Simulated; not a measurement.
# Ga2Tb2, PBE with spin-orbit coupling: a self-consistent calculation at fixed positions

Program: an electronic-structure code (development build), plane waves with its own PAW datasets. The cell is a known structure type with other elements put in, at an estimated volume. It was generated, and needn't be a real material.

## Input

Lengths are in Å, energies in eV and positions fractional. Keys for the starting density, mixing and convergence are left out.

```yaml
crystal:
  lattice:
    - [4.27572372, 0.0, 0.0]
    - [2.13786186, -5.46348061, 0.0]
    - [0.0, 0.0, -4.044039]
  atoms:
    - { symbol: Ga, position: [0.426, 0.148, 0.75] }
    - { symbol: Ga, position: [0.574, 0.852, 0.25] }
    - { symbol: Tb, position: [0.14, 0.72, 0.75], spin: 6, spin_axis: [0.0, 0.0, -1.0] }
    - { symbol: Tb, position: [0.86, 0.28, 0.25], spin: 6, spin_axis: [0.0, 0.0, -1.0] }
kpoints:
  mp_grid: { grid: [5, 4, 5], shift: [0.0, 0.0, 0.5] }
magnetization:
  noncollinear: true
  spin_orbit: true
scf:
  occupations: { method: cold, width: 0.0924 }
hamiltonian:
  pseudopotentials: { kind: paw_fr }
  xc: pbe
basis:
  ecutwfc: 420
```

## Result

- Free energy: -27478.0912 eV per cell, -6869.5228 eV per atom (its zero depends on the PAW datasets)
- Energy extrapolated to zero smearing: -27478.0941 eV per cell
- Valence electrons: 64
- k-points at the start of the run: 33
- Spin: spinor wavefunctions
- Total spin moment of the cell: about (0.0, 0.0, -12.5) μB

Electrons near each atom are the smooth valence density's integral over a sphere (radii in Å: Ga 1.40, Tb 1.40). The spheres may overlap, only waves up to 11 Å⁻¹ are summed, and the values aren't ionic charges. The spin moments are the program's own, under a smooth weight round each atom that overlaps its neighbours', so an atom can show some of a neighbour's spin and they needn't add up to the total.

| Atom | Electrons | Spin moment (x, y, z), μB |
|---|---|---|
| Ga 1 | 12.25 | 0.00, 0.00, -0.02 |
| Ga 2 | 12.25 | 0.00, 0.00, -0.02 |
| Tb 3 | 16.73 | 0.00, 0.00, -5.68 |
| Tb 4 | 16.73 | 0.00, 0.00, -5.68 |

Long-wave Fourier components of the smooth valence density, as its integral over the cell times exp(-iG·r), in electrons:

| h k l | d, Å | Re | Im |
|---|---|---|---|
| 0 1 0 | 5.463 | 7.85 | 0.00 |
| 1 0 0 | 3.982 | -0.97 | 0.00 |
| 1 1 0 | 3.982 | -0.97 | 0.00 |
| 0 1 1 | 3.251 | -8.60 | 0.00 |
| 0 1 -1 | 3.251 | 8.60 | 0.00 |
| 1 0 1 | 2.837 | 24.8 | 0.00 |
| 1 0 -1 | 2.837 | -24.8 | 0.00 |
| 1 1 1 | 2.837 | -24.8 | 0.00 |
| 1 1 -1 | 2.837 | 24.8 | 0.00 |
| 1 2 0 | 2.773 | -21.9 | 0.00 |
| 1 -1 0 | 2.773 | -21.9 | 0.00 |
| 0 2 0 | 2.732 | -24.9 | 0.00 |
| 1 2 1 | 2.287 | -23.6 | 0.00 |
| 1 2 -1 | 2.287 | 23.6 | 0.00 |

This state isn't known to be the ground state. An open f shell has many self-consistent states, and a run often ends in a higher one.
